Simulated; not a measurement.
# SbNPd3, a composed functional: a self-consistent calculation at fixed positions

Program: an electronic-structure code (development build), plane waves with its own PAW datasets. The cell is a known structure type with other elements put in, at an estimated volume. It was generated, and needn't be a real material.

## Input

Lengths are in Å, energies in eV and positions fractional. Keys for the starting density, mixing and convergence are left out.

```yaml
crystal:
  lattice:
    - [4.248317, 0.0, 0.0]
    - [0.0, 4.248317, 0.0]
    - [0.0, 0.0, 4.248317]
  atoms:
    - { symbol: Sb, position: [0.0, 0.0, 0.0] }
    - { symbol: "N", position: [0.5, 0.5, 0.5] }
    - { symbol: Pd, position: [0.5, 0.5, 0.0], spin: 1.0 }
    - { symbol: Pd, position: [0.0, 0.5, 0.5], spin: 1.0 }
    - { symbol: Pd, position: [0.5, 0.0, 0.5], spin: 1.0 }
kpoints:
  mp_grid: { grid: [3, 3, 3], shift: [0, 0, 0] }
magnetization:
  spin_polarized: true
scf:
  occupations: { method: gaussian, width: 0.1337 }
hamiltonian:
  pseudopotentials: { kind: paw }
  xc:
    exchange: pbe
    correlation: pbe
    exx: { coeff: 0.432, omega: 0.311 }
basis:
  ecutwfc: 420
```

## Result

The hybrid ran on the mesh above. Its free energy and density were then corrected to a 4×4×4 mesh, by adding the change that a PBE run showed between the two meshes.

- Free energy: -27806.5715 eV per cell, -5561.3143 eV per atom (its zero depends on the PAW datasets)
- Valence electrons: 74
- k-points at the start of the run: 4
- Spin: collinear
- Total spin moment of the cell: about -0.2 μB

Electrons near each atom are the smooth valence density's integral over a sphere (radii in Å: Sb 1.40, N 1.02, Pd 1.40). The spheres may overlap, only waves up to 11 Å⁻¹ are summed, and the values aren't ionic charges. The spin moments are the program's own, from other spheres that don't overlap.

| Atom | Electrons | Spin moment, μB |
|---|---|---|
| Sb 1 | 12.92 | -0.03 |
| N 2 | 4.90 | -0.01 |
| Pd 3 | 17.44 | -0.04 |
| Pd 4 | 17.44 | -0.04 |
| Pd 5 | 17.44 | -0.04 |

Long-wave Fourier components of the smooth valence density, as its integral over the cell times exp(-iG·r), in electrons:

| h k l | d, Å | Re | Im |
|---|---|---|---|
| 0 0 1 | 4.248 | -7.35 | 0.00 |
| 0 1 0 | 4.248 | -7.35 | 0.00 |
| 1 0 0 | 4.248 | -7.35 | 0.00 |
| 0 1 1 | 3.004 | 0.39 | 0.00 |
| 0 1 -1 | 3.004 | 0.39 | 0.00 |
| 1 0 1 | 3.004 | 0.39 | 0.00 |
| 1 0 -1 | 3.004 | 0.39 | 0.00 |
| 1 1 0 | 3.004 | 0.39 | 0.00 |
| 1 -1 0 | 3.004 | 0.39 | 0.00 |
| 1 1 1 | 2.453 | 33.6 | 0.00 |
| 1 1 -1 | 2.453 | 33.6 | 0.00 |
| 1 -1 1 | 2.453 | 33.6 | 0.00 |
| 1 -1 -1 | 2.453 | 33.6 | 0.00 |
| 0 0 2 | 2.124 | 32.9 | 0.00 |

This state isn't known to be the ground state.
